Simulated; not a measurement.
# N2SbTh2, a composed functional: a self-consistent calculation at fixed positions

Program: an electronic-structure code (development build), plane waves with its own PAW datasets. The cell is strained, with displaced atoms. It was generated, and needn't be a real material.

## Input

Lengths are in Å, energies in eV and positions fractional. Keys for the starting density, mixing and convergence are left out.

```yaml
crystal:
  lattice:
    - [-0.08901, 3.928792, 0.029485]
    - [4.108213, -0.08901, 0.032779]
    - [1.954673, 1.870483, -6.682821]
  atoms:
    - { symbol: "N", position: [0.304856, 0.734253, 0.489625] }
    - { symbol: "N", position: [0.805643, 0.223338, 0.491305] }
    - { symbol: Sb, position: [0.968172, 0.944432, 0.051488] }
    - { symbol: Th, position: [0.401598, 0.334474, 0.287336] }
    - { symbol: Th, position: [0.621261, 0.640577, 0.718734] }
kpoints:
  mp_grid: { grid: [3, 3, 2], shift: [0, 0, 0] }
magnetization:
  spin_polarized: false
scf:
  occupations: { method: fermi_dirac }
hamiltonian:
  pseudopotentials: { kind: paw }
  xc: { preset: r2scan0, exx: 0.265 }
basis:
  ecutwfc: 500
```

## Result

The hybrid ran on the mesh above. Its free energy and density were then corrected to a 5×5×3 mesh, by adding the change that an r2SCAN run showed between the two meshes.

- Free energy: -33755.9668 eV per cell, -6751.1934 eV per atom (its zero depends on the PAW datasets)
- Valence electrons: 49
- k-points at the start of the run: 10
- Spin: not polarised

Electrons near each atom are the smooth valence density's integral over a sphere (radii in Å: N 1.02, Sb 1.40, Th 1.40). The spheres may overlap, only waves up to 11 Å⁻¹ are summed, and the values aren't ionic charges.

| Atom | Electrons |
|---|---|
| N 1 | 4.87 |
| N 2 | 4.83 |
| Sb 3 | 13.28 |
| Th 4 | 8.57 |
| Th 5 | 8.45 |

Long-wave Fourier components of the smooth valence density, as its integral over the cell times exp(-iG·r), in electrons:

| h k l | d, Å | Re | Im |
|---|---|---|---|
| 0 0 1 | 6.713 | -0.98 | -4.79 |
| 0 1 0 | 3.944 | 3.82 | 3.19 |
| 0 1 1 | 3.907 | 2.69 | -0.17 |
| 1 0 0 | 3.784 | 1.89 | 2.69 |
| 1 0 1 | 3.752 | 5.51 | -0.77 |
| 0 0 2 | 3.356 | 6.99 | -4.64 |
| 0 1 -1 | 3.050 | 14.0 | 6.25 |
| 0 1 2 | 3.000 | 15.2 | -2.24 |
| 1 0 -1 | 2.974 | 13.6 | 4.08 |
| 1 0 2 | 2.929 | 14.9 | -4.50 |
| 1 -1 0 | 2.902 | 9.26 | 0.89 |
| 1 1 1 | 2.776 | 7.90 | 2.82 |
| 1 -1 1 | 2.664 | 10.1 | -5.77 |
| 1 -1 -1 | 2.663 | 13.6 | -1.91 |

This state isn't known to be the ground state.
